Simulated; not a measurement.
# Se4Rh2Ni, r2SCAN with spin-orbit coupling: a self-consistent calculation at fixed positions

Program: an electronic-structure code (development build), plane waves with its own PAW datasets. The cell is strained, with displaced atoms. It was generated, and needn't be a real material.

## Input

Lengths are in Å, energies in eV and positions fractional. Keys for the starting density, mixing and convergence are left out.

```yaml
crystal:
  lattice:
    - [-0.016951, 3.666696, -0.031111]
    - [6.159007, -1.861958, 0.040017]
    - [2.958001, 0.03327, -5.477799]
  atoms:
    - { symbol: Se, position: [0.046046, 0.224757, 0.547602] }
    - { symbol: Se, position: [0.852235, 0.752549, 0.439755] }
    - { symbol: Se, position: [0.665395, 0.260973, 0.005775] }
    - { symbol: Se, position: [0.341497, 0.698865, 0.018645] }
    - { symbol: Rh, position: [0.735079, 0.485466, 0.283296], spin: 1, spin_axis: [-0.79456, 0.46941, -0.38514] }
    - { symbol: Rh, position: [0.280057, 0.526963, 0.74742], spin: 1, spin_axis: [-0.79456, 0.46941, -0.38514] }
    - { symbol: Ni, position: [0.058239, 0.038378, 0.964886], spin: 2, spin_axis: [-0.79456, 0.46941, -0.38514] }
kpoints:
  mp_grid: { grid: [5, 4, 4], shift: [0.0, 0.0, 0.0] }
magnetization:
  noncollinear: true
  spin_orbit: true
scf:
  occupations: { method: fermi_dirac, width: 0.1423 }
hamiltonian:
  pseudopotentials: { kind: paw_fr }
  xc: r2scan
basis:
  ecutwfc: 500
```

## Result

- Free energy: -40561.8083 eV per cell, -5794.5440 eV per atom (its zero depends on the PAW datasets)
- Energy extrapolated to zero smearing: -40561.6917 eV per cell
- Valence electrons: 116
- k-points at the start of the run: 80
- Spin: spinor wavefunctions
- Total spin moment of the cell: about (-0.6, 0.4, -0.3) μB

Electrons near each atom are the smooth valence density's integral over a sphere (radii in Å: Se 1.40, Rh 1.40, Ni 1.38). The spheres may overlap, only waves up to 11 Å⁻¹ are summed, and the values aren't ionic charges. The spin moments are the program's own, under a smooth weight round each atom that overlaps its neighbours', so an atom can show some of a neighbour's spin and they needn't add up to the total.

| Atom | Electrons | Spin moment (x, y, z), μB |
|---|---|---|
| Se 1 | 15.21 | -0.02, 0.01, -0.01 |
| Se 2 | 15.26 | -0.03, 0.02, -0.01 |
| Se 3 | 15.28 | -0.03, 0.02, -0.01 |
| Se 4 | 15.35 | -0.03, 0.01, -0.01 |
| Rh 5 | 16.68 | -0.02, 0.01, -0.01 |
| Rh 6 | 16.51 | 0.00, 0.00, 0.00 |
| Ni 7 | 17.74 | -0.47, 0.28, -0.23 |

Long-wave Fourier components of the smooth valence density, as the integral over the cell of the density times exp(-iG·r), in electrons:

| h k l | d, Å | Re | Im |
|---|---|---|---|
| 0 0 1 | 5.489 | 14.1 | 0.73 |
| 0 1 0 | 5.423 | -15.9 | -3.30 |
| 0 1 1 | 5.308 | 18.3 | 0.28 |
| 1 -1 0 | 3.490 | 12.2 | 4.46 |
| 1 0 0 | 3.456 | 16.1 | 1.30 |
| 0 1 -1 | 3.180 | 3.42 | -7.28 |
| 1 0 1 | 3.172 | 11.2 | -8.62 |
| 1 -1 -1 | 3.145 | 10.5 | -3.17 |
| 0 1 2 | 3.110 | 20.1 | -4.12 |
| 0 2 1 | 3.074 | 17.4 | -3.85 |
| 1 -1 1 | 2.780 | -37.9 | 1.60 |
| 0 0 2 | 2.744 | 28.8 | 7.47 |
| 1 0 -1 | 2.727 | -37.0 | -14.1 |
| 1 -2 -1 | 2.714 | 27.2 | -4.46 |

This state isn't known to be the ground state.
